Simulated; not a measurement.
# In2Te2S, a composed functional: a self-consistent calculation at fixed positions

Program: an electronic-structure code (development build), plane waves with its own PAW datasets. The cell is a known structure type with other elements put in, then strained and with its atoms displaced. It was generated, and needn't be a real material.

## Input

Lengths are in Å, energies in eV and positions fractional. Keys for the starting density, mixing and convergence are left out.

```yaml
crystal:
  lattice:
    - [4.165994, -0.021419, 0.006848]
    - [-2.101546, 3.619572, -0.018048]
    - [-2.073189, 1.174228, 9.690786]
  atoms:
    - { symbol: In, position: [0.126156, 0.907299, 0.32163] }
    - { symbol: In, position: [0.878963, 0.108678, 0.676974] }
    - { symbol: Te, position: [0.708449, 0.274719, 0.157905] }
    - { symbol: Te, position: [0.294966, 0.683672, 0.835732] }
    - { symbol: S, position: [0.506101, 0.492525, 0.503983] }
kpoints:
  mp_grid: { grid: [5, 5, 2], shift: [0.0, 0.0, 0.5] }
magnetization:
  spin_polarized: false
scf:
  occupations: { method: fermi_dirac, width: 0.017 }
  lower_state_search: "off"
hamiltonian:
  pseudopotentials: { kind: paw }
  xc: { exchange: { rpbe: 0.39, pbe: 0.61 }, correlation: lda }
basis:
  ecutwfc: 420
```

## Result

- Free energy: -26320.7994 eV per cell, -5264.1599 eV per atom (its zero depends on the PAW datasets)
- Energy extrapolated to zero smearing: -26320.7987 eV per cell
- Valence electrons: 64
- k-points at the start of the run: 25
- Spin: not polarised

Electrons near each atom are the smooth valence density's integral over a sphere (radii in Å: In 1.40, Te 1.40, S 1.32). The spheres may overlap, only waves up to 11 Å⁻¹ are summed, and the values aren't ionic charges.

| Atom | Electrons |
|---|---|
| In 1 | 11.34 |
| In 2 | 11.38 |
| Te 3 | 14.17 |
| Te 4 | 14.20 |
| S 5 | 5.25 |

Long-wave Fourier components of the smooth valence density, as its integral over the cell times exp(-iG·r), in electrons:

| h k l | d, Å | Re | Im |
|---|---|---|---|
| 0 0 1 | 9.699 | -0.24 | 0.41 |
| 0 0 2 | 4.849 | -19.3 | -0.78 |
| 1 -1 -1 | 3.593 | 10.6 | 0.63 |
| 0 1 0 | 3.585 | 4.36 | -1.64 |
| 1 0 0 | 3.564 | 3.02 | -0.01 |
| 1 -1 0 | 3.522 | -11.8 | 2.36 |
| 0 1 1 | 3.496 | -13.9 | -3.14 |
| 1 0 -1 | 3.488 | -11.7 | 0.46 |
| 0 1 -1 | 3.243 | 2.21 | 2.50 |
| 1 -1 -2 | 3.235 | 5.78 | -3.56 |
| 0 0 3 | 3.233 | -7.20 | -0.76 |
| 1 0 1 | 3.219 | 1.53 | 0.10 |
| 1 -1 1 | 3.086 | -34.8 | 1.84 |
| 1 0 -2 | 3.058 | -32.3 | 1.07 |

This state isn't known to be the ground state.
